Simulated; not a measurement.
# S4C3N4Ag4, PBE: a self-consistent calculation at fixed positions

Program: an electronic-structure code (development build), plane waves with its own PAW datasets. The cell is a crystal's, with a point defect. It was generated, and needn't be a real material.

## Input

Lengths are in Å, energies in eV and positions fractional. Keys for the starting density, mixing and convergence are left out.

```yaml
crystal:
  lattice:
    - [4.213372, -0.00639, 0.042096]
    - [-0.011022, 7.268896, 0.019272]
    - [0.11567, 0.030699, 11.604617]
  atoms:
    - { symbol: S, position: [0.008038, 0.521429, 0.237755] }
    - { symbol: S, position: [0.509886, 0.97796, 0.739198] }
    - { symbol: S, position: [0.999654, 0.480264, 0.761173] }
    - { symbol: S, position: [0.508062, 0.03271, 0.26042] }
    - { symbol: C, position: [0.011686, 0.65504, 0.10396] }
    - { symbol: C, position: [0.492465, 0.842619, 0.60599] }
    - { symbol: C, position: [0.48239, 0.157036, 0.395713] }
    - { symbol: "N", position: [0.009797, 0.765731, 0.028649] }
    - { symbol: "N", position: [0.493997, 0.738258, 0.527978] }
    - { symbol: "N", position: [0.007645, 0.243457, 0.966659] }
    - { symbol: "N", position: [0.510153, 0.257521, 0.468525] }
    - { symbol: Ag, position: [0.990308, 0.164562, 0.146118] }
    - { symbol: Ag, position: [0.499891, 0.330398, 0.64208] }
    - { symbol: Ag, position: [0.003724, 0.826155, 0.857745] }
    - { symbol: Ag, position: [0.501341, 0.664446, 0.359874] }
kpoints:
  mp_grid: { grid: [4, 3, 2], shift: [0.5, 0.0, 0.5] }
magnetization:
  spin_polarized: false
scf:
  occupations: { method: fermi_dirac }
  lower_state_search: "off"
hamiltonian:
  pseudopotentials: { kind: paw }
  xc: pbe
total_charge: -1
basis:
  ecutwfc: 420
```

## Result

- Free energy: -36243.8313 eV per cell, -2416.2554 eV per atom (its zero depends on the PAW datasets)
- Energy extrapolated to zero smearing: -36243.6732 eV per cell
- Valence electrons: 133
- k-points at the start of the run: 12
- Spin: not polarised

Electrons near each atom are the smooth valence density's integral over a sphere (radii in Å: S 1.32, C 1.06, N 1.02, Ag 1.40). The spheres may overlap, only waves up to 11 Å⁻¹ are summed, and the values aren't ionic charges.

| Atom | Electrons |
|---|---|
| S 1 | 5.37 |
| S 2 | 5.33 |
| S 3 | 5.02 |
| S 4 | 5.40 |
| C 5 | 4.57 |
| C 6 | 4.56 |
| C 7 | 4.83 |
| N 8 | 5.31 |
| N 9 | 5.33 |
| N 10 | 4.25 |
| N 11 | 5.45 |
| Ag 12 | 17.99 |
| Ag 13 | 17.99 |
| Ag 14 | 18.02 |
| Ag 15 | 18.05 |

Long-wave Fourier components of the smooth valence density, as its integral over the cell times exp(-iG·r), in electrons:

| h k l | d, Å | Re | Im |
|---|---|---|---|
| 0 0 1 | 11.603 | -3.39 | -2.19 |
| 0 1 0 | 7.269 | 1.32 | 2.70 |
| 0 1 1 | 6.175 | 13.6 | 3.24 |
| 0 1 -1 | 6.145 | 18.8 | 2.26 |
| 0 0 2 | 5.801 | -14.6 | -2.57 |
| 0 1 2 | 4.546 | -39.3 | 2.30 |
| 0 1 -2 | 4.522 | 39.3 | 1.35 |
| 1 0 0 | 4.213 | -2.87 | -0.08 |
| 1 0 1 | 3.985 | 61.1 | -1.84 |
| 1 0 -1 | 3.935 | 59.4 | 1.54 |
| 0 0 3 | 3.868 | 0.22 | -1.93 |
| 1 -1 0 | 3.650 | 9.99 | -2.53 |
| 1 1 0 | 3.640 | 12.9 | 3.74 |
| 0 2 0 | 3.634 | -34.6 | -4.03 |

This state isn't known to be the ground state.
